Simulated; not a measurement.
# SbSi, r2SCAN: a self-consistent calculation at fixed positions

Program: an electronic-structure code (development build), plane waves with its own PAW datasets. The cell is a known structure type with other elements put in, at an estimated volume. It was generated, and needn't be a real material.

## Input

Lengths are in Å, energies in eV and positions fractional. Keys for the starting density, mixing and convergence are left out.

```yaml
crystal:
  lattice:
    - [0.0, 3.903196, 0.0]
    - [3.903196, 0.0, 0.0]
    - [1.951598, 1.951598, -3.06372]
  atoms:
    - { symbol: Sb, position: [0.414, 0.414, 0.172] }
    - { symbol: Si, position: [0.0, 0.0, 0.0] }
kpoints:
  mp_grid: { grid: [6, 6, 6], shift: [0.0, 0.0, 0.5] }
magnetization:
  spin_polarized: false
scf:
  occupations: { method: fermi_dirac }
  lower_state_search: "off"
hamiltonian:
  pseudopotentials: { kind: paw }
  xc: r2scan
basis:
  ecutwfc: 500
```

## Result

- Free energy: -7137.5766 eV per cell, -3568.7883 eV per atom (its zero depends on the PAW datasets)
- Energy extrapolated to zero smearing: -7137.5658 eV per cell
- Valence electrons: 19
- k-points at the start of the run: 28
- Spin: not polarised

Electrons near each atom are the smooth valence density's integral over a sphere (radii in Å: Sb 1.40, Si 1.40). The spheres may overlap, only waves up to 11 Å⁻¹ are summed, and the values aren't ionic charges.

| Atom | Electrons |
|---|---|
| Sb 1 | 13.17 |
| Si 2 | 3.20 |

Long-wave Fourier components of the smooth valence density, as its integral over the cell times exp(-iG·r), in electrons:

| h k l | d, Å | Re | Im |
|---|---|---|---|
| 0 1 0 | 3.292 | -6.85 | -4.91 |
| 0 1 1 | 3.292 | -6.85 | 4.91 |
| 1 0 0 | 3.292 | -6.85 | -4.91 |
| 1 0 1 | 3.292 | -6.85 | 4.91 |
| 0 0 1 | 3.064 | 5.37 | -7.96 |
| 1 1 1 | 2.760 | 9.02 | 0.00 |
| 1 -1 0 | 2.760 | 9.02 | 0.00 |
| 1 1 0 | 2.051 | 2.85 | 5.29 |
| 1 1 2 | 2.051 | 2.85 | -5.29 |
| 1 -1 1 | 2.051 | 2.85 | -5.29 |
| 1 -1 -1 | 2.051 | 2.85 | 5.29 |
| 0 2 1 | 1.952 | 5.59 | 0.00 |
| 2 0 1 | 1.952 | 5.59 | 0.00 |
| 0 1 2 | 1.810 | 0.08 | 5.08 |

This state isn't known to be the ground state.
